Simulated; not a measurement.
# CoN6C6H3, PBE: a self-consistent calculation at fixed positions

Program: an electronic-structure code (development build), plane waves with its own PAW datasets. The cell is disordered. It was generated, and needn't be a real material.

## Input

Lengths are in Å, energies in eV and positions fractional. Keys for the starting density, mixing and convergence are left out.

```yaml
crystal:
  lattice:
    - [6.802635, -1.026866, -1.086879]
    - [0.883887, 6.444065, 1.010961]
    - [0.903521, 0.768911, 5.086582]
  atoms:
    - { symbol: Co, position: [0.358368, 0.003183, 0.437354] }
    - { symbol: "N", position: [0.941894, 0.325634, 0.819185] }
    - { symbol: "N", position: [0.667769, 0.710354, 0.520639] }
    - { symbol: "N", position: [0.514376, 0.814291, 0.05506] }
    - { symbol: "N", position: [0.17231, 0.402102, 0.176949] }
    - { symbol: "N", position: [0.390807, 0.579286, 0.811369] }
    - { symbol: "N", position: [0.138021, 0.610005, 0.479748] }
    - { symbol: C, position: [0.470899, 0.20808, 0.878319] }
    - { symbol: C, position: [0.963043, 0.905962, 0.541718] }
    - { symbol: C, position: [0.143338, 0.007374, 0.947739] }
    - { symbol: C, position: [0.722579, 0.148829, 0.58341] }
    - { symbol: C, position: [0.898582, 0.630754, 0.986876] }
    - { symbol: C, position: [0.49412, 0.44228, 0.368349] }
    - { symbol: H, position: [0.177466, 0.281955, 0.598407] }
    - { symbol: H, position: [0.837962, 0.455919, 0.390974] }
    - { symbol: H, position: [0.868846, 0.013175, 0.126125] }
kpoints:
  mp_grid: { grid: [3, 3, 4], shift: [0.5, 0.0, 0.5] }
magnetization:
  spin_polarized: false
scf:
  occupations: { method: methfessel_paxton, width: 0.0583 }
  lower_state_search: "off"
hamiltonian:
  pseudopotentials: { kind: paw }
  xc: pbe
basis:
  ecutwfc: 420
```

## Result

- Free energy: -8914.0869 eV per cell, -557.1304 eV per atom (its zero depends on the PAW datasets)
- Energy extrapolated to zero smearing: -8914.0869 eV per cell
- Valence electrons: 74
- k-points at the start of the run: 18
- Spin: not polarised

Electrons near each atom are the smooth valence density's integral over a sphere (radii in Å: Co 1.39, N 1.02, C 1.06, H 0.66). The spheres may overlap, only waves up to 11 Å⁻¹ are summed, and the values aren't ionic charges.

| Atom | Electrons |
|---|---|
| Co 1 | 15.61 |
| N 2 | 4.09 |
| N 3 | 4.07 |
| N 4 | 4.06 |
| N 5 | 4.08 |
| N 6 | 4.04 |
| N 7 | 4.06 |
| C 8 | 2.86 |
| C 9 | 2.88 |
| C 10 | 2.86 |
| C 11 | 2.89 |
| C 12 | 2.80 |
| C 13 | 2.83 |
| H 14 | 0.39 |
| H 15 | 0.39 |
| H 16 | 0.39 |

Long-wave Fourier components of the smooth valence density, as the integral over the cell of the density times exp(-iG·r), in electrons:

| h k l | d, Å | Re | Im |
|---|---|---|---|
| 1 0 0 | 6.960 | -8.61 | -13.2 |
| 0 1 0 | 6.239 | 6.56 | 2.49 |
| 0 0 1 | 4.954 | -13.0 | -0.28 |
| 1 -1 0 | 4.735 | -6.47 | -3.46 |
| 0 1 1 | 4.666 | -8.45 | -5.90 |
| 1 1 0 | 4.561 | -10.4 | -9.04 |
| 1 0 1 | 4.050 | -0.13 | 8.72 |
| 1 0 -1 | 4.022 | 13.0 | 0.88 |
| 1 -1 -1 | 3.914 | 9.37 | 9.09 |
| 1 1 1 | 3.838 | 1.31 | 10.0 |
| 2 0 0 | 3.480 | 3.68 | 10.6 |
| 0 1 -1 | 3.391 | -12.0 | 0.88 |
| 0 2 1 | 3.123 | -5.78 | -4.20 |
| 0 2 0 | 3.119 | 11.5 | -1.53 |

This state isn't known to be the ground state. Spin polarisation was switched off, and a magnetic state may lie much lower.
